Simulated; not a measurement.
# Pd2DySi2, r2SCAN: a self-consistent calculation at fixed positions

Program: an electronic-structure code (development build), plane waves with its own PAW datasets. The cell is a known structure type with other elements put in, then strained and with its atoms displaced. It was generated, and needn't be a real material.

## Input

Lengths are in Å, energies in eV and positions fractional. Keys for the starting density, mixing and convergence are left out.

```yaml
crystal:
  lattice:
    - [-0.0069, 3.990926, -0.000738]
    - [3.992058, -0.0069, 0.000515]
    - [1.991962, 1.992897, -4.798169]
  atoms:
    - { symbol: Pd, position: [0.713193, 0.249901, 0.525503] }
    - { symbol: Pd, position: [0.194801, 0.742071, 0.493348] }
    - { symbol: Dy, position: [0.964588, 0.974832, 0.041326] }
    - { symbol: Si, position: [0.40808, 0.338967, 0.219814] }
    - { symbol: Si, position: [0.604726, 0.640703, 0.775721] }
kpoints:
  mp_grid: { grid: [5, 5, 4], shift: [0.5, 0.5, 0.0] }
magnetization:
  spin_polarized: false
scf:
  occupations: { method: fermi_dirac }
  lower_state_search: standard
hamiltonian:
  pseudopotentials: { kind: paw }
  xc: r2scan
basis:
  ecutwfc: 500
```

## Result

- Free energy: -25866.5755 eV per cell, -5173.3151 eV per atom (its zero depends on the PAW datasets)
- Energy extrapolated to zero smearing: -25866.4244 eV per cell
- Valence electrons: 64
- k-points at the start of the run: 51
- Spin: not polarised

Electrons near each atom are the smooth valence density's integral over a sphere (radii in Å: Pd 1.40, Dy 1.40, Si 1.40). The spheres may overlap, only waves up to 11 Å⁻¹ are summed, and the values aren't ionic charges.

| Atom | Electrons |
|---|---|
| Pd 1 | 17.82 |
| Pd 2 | 17.84 |
| Dy 3 | 17.97 |
| Si 4 | 4.09 |
| Si 5 | 4.20 |

Long-wave Fourier components of the smooth valence density, as its integral over the cell times exp(-iG·r), in electrons:

| h k l | d, Å | Re | Im |
|---|---|---|---|
| 0 0 1 | 4.798 | -13.2 | -2.40 |
| 0 1 0 | 3.686 | 11.5 | 2.11 |
| 0 1 1 | 3.686 | 14.5 | -1.83 |
| 1 0 1 | 3.685 | 7.69 | -1.43 |
| 1 0 0 | 3.684 | 12.6 | 3.74 |
| 1 -1 0 | 2.827 | -7.70 | -5.26 |
| 1 1 1 | 2.817 | -7.37 | -4.02 |
| 0 1 -1 | 2.497 | 9.10 | 4.32 |
| 1 0 2 | 2.496 | 15.9 | -2.33 |
| 0 1 2 | 2.496 | 5.96 | -3.41 |
| 1 0 -1 | 2.495 | 10.8 | 5.31 |
| 1 -1 1 | 2.436 | 28.8 | 1.85 |
| 1 -1 -1 | 2.435 | 28.6 | 9.39 |
| 1 1 2 | 2.430 | 28.8 | 2.14 |

This state isn't known to be the ground state.
